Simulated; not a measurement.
# K4Pb2Cd2Hg, PBE: a self-consistent calculation at fixed positions

Program: an electronic-structure code (development build), plane waves with its own PAW datasets. The cell is a crystal's, with a point defect. It was generated, and needn't be a real material.

## Input

Lengths are in Å, energies in eV and positions fractional. Keys for the starting density, mixing and convergence are left out.

```yaml
crystal:
  lattice:
    - [-6.684476, 0.007804, -0.009789]
    - [0.013501, -4.459451, 5.663533]
    - [0.003106, 4.456667, 5.661347]
  atoms:
    - { symbol: K, position: [0.787045, 0.306931, 0.023332] }
    - { symbol: K, position: [0.208721, 0.030949, 0.339038] }
    - { symbol: K, position: [0.727596, 0.969955, 0.708366] }
    - { symbol: K, position: [0.206038, 0.679136, 0.899216] }
    - { symbol: Pb, position: [0.764522, 0.742922, 0.258082] }
    - { symbol: Pb, position: [0.256153, 0.246459, 0.710463] }
    - { symbol: Cd, position: [0.011748, 0.493077, 0.50036] }
    - { symbol: Cd, position: [0.514161, 0.462644, 0.538777] }
    - { symbol: Hg, position: [0.765234, 0.32348, 0.401715] }
kpoints:
  mp_grid: { grid: [3, 3, 3], shift: [0.5, 0.5, 0.5] }
magnetization:
  spin_polarized: false
scf:
  occupations: { method: fermi_dirac }
  lower_state_search: "off"
hamiltonian:
  pseudopotentials: { kind: paw }
  xc: pbe
basis:
  ecutwfc: 420
```

## Result

- Free energy: -60282.7462 eV per cell, -6698.0829 eV per atom (its zero depends on the PAW datasets)
- Energy extrapolated to zero smearing: -60282.7047 eV per cell
- Valence electrons: 124
- k-points at the start of the run: 14
- Spin: not polarised

Electrons near each atom are the smooth valence density's integral over a sphere (radii in Å: K 1.40, Pb 1.40, Cd 1.40, Hg 1.40). The spheres may overlap, only waves up to 11 Å⁻¹ are summed, and the values aren't ionic charges.

| Atom | Electrons |
|---|---|
| K 1 | 7.88 |
| K 2 | 7.83 |
| K 3 | 7.86 |
| K 4 | 7.81 |
| Pb 5 | 12.09 |
| Pb 6 | 12.27 |
| Cd 7 | 19.16 |
| Cd 8 | 19.15 |
| Hg 9 | 19.12 |

Long-wave Fourier components of the smooth valence density, as its integral over the cell times exp(-iG·r), in electrons:

| h k l | d, Å | Re | Im |
|---|---|---|---|
| 0 1 0 | 7.007 | -35.4 | -21.8 |
| 0 0 1 | 7.004 | -47.0 | -2.10 |
| 1 0 0 | 6.684 | 7.15 | 18.5 |
| 0 1 1 | 5.662 | 37.3 | 19.0 |
| 1 -1 0 | 4.846 | -4.81 | -10.4 |
| 1 0 1 | 4.836 | 23.8 | -16.3 |
| 1 0 -1 | 4.835 | -22.6 | -0.60 |
| 1 1 0 | 4.828 | 1.25 | -4.61 |
| 0 1 -1 | 4.458 | 21.5 | 16.9 |
| 1 -1 -1 | 4.327 | 11.8 | 2.26 |
| 1 1 1 | 4.314 | -17.2 | 1.62 |
| 1 -1 1 | 3.713 | -15.8 | 15.3 |
| 1 1 -1 | 3.705 | 19.7 | 8.71 |
| 0 2 0 | 3.504 | 4.80 | 17.1 |

This state isn't known to be the ground state.
